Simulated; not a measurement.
# In2Rb2, r2SCAN: a self-consistent calculation at fixed positions

Program: an electronic-structure code (development build), plane waves with its own PAW datasets. The cell is a known structure type with other elements put in, then strained and with its atoms displaced. It was generated, and needn't be a real material.

## Input

Lengths are in Å, energies in eV and positions fractional. Keys for the starting density, mixing and convergence are left out.

```yaml
crystal:
  lattice:
    - [-0.056588, 4.327845, 4.24059]
    - [4.203309, 0.057462, 4.12654]
    - [4.280577, 4.291063, -0.019806]
  atoms:
    - { symbol: In, position: [0.994074, 0.017735, 0.983039] }
    - { symbol: In, position: [0.264528, 0.251819, 0.247829] }
    - { symbol: Rb, position: [0.473894, 0.511103, 0.507458] }
    - { symbol: Rb, position: [0.721802, 0.757392, 0.745789] }
kpoints:
  mp_grid: { grid: [4, 4, 4], shift: [0.0, 0.0, 0.5] }
magnetization:
  spin_polarized: false
scf:
  occupations: { method: cold, width: 0.0791 }
  lower_state_search: "off"
hamiltonian:
  pseudopotentials: { kind: paw }
  xc: r2scan
basis:
  ecutwfc: 500
```

## Result

- Free energy: -17779.9453 eV per cell, -4444.9863 eV per atom (its zero depends on the PAW datasets)
- Energy extrapolated to zero smearing: -17779.9457 eV per cell
- Valence electrons: 44
- k-points at the start of the run: 32
- Spin: not polarised

Electrons near each atom are the smooth valence density's integral over a sphere (radii in Å: In 1.40, Rb 1.40). The spheres may overlap, only waves up to 11 Å⁻¹ are summed, and the values aren't ionic charges.

| Atom | Electrons |
|---|---|
| In 1 | 11.31 |
| In 2 | 11.31 |
| Rb 3 | 7.48 |
| Rb 4 | 7.48 |

Long-wave Fourier components of the smooth valence density, as its integral over the cell times exp(-iG·r), in electrons:

| h k l | d, Å | Re | Im |
|---|---|---|---|
| 1 0 0 | 4.985 | 2.05 | -4.78 |
| 0 0 1 | 4.927 | 3.99 | -2.66 |
| 1 1 1 | 4.896 | 5.96 | 4.11 |
| 0 1 0 | 4.808 | 4.15 | -4.74 |
| 1 0 1 | 4.280 | 0.01 | 1.63 |
| 0 1 1 | 4.269 | -0.04 | -0.64 |
| 1 1 0 | 4.191 | 0.05 | 0.07 |
| 1 0 -1 | 3.039 | 23.4 | 0.18 |
| 1 1 2 | 3.030 | 23.4 | 1.24 |
| 2 1 1 | 3.029 | 23.0 | 1.41 |
| 1 -1 0 | 3.014 | 23.1 | 2.40 |
| 0 1 -1 | 2.962 | 22.8 | -2.19 |
| 1 2 1 | 2.944 | 22.7 | -0.97 |
| 2 0 1 | 2.595 | 5.48 | 3.48 |

This state isn't known to be the ground state.
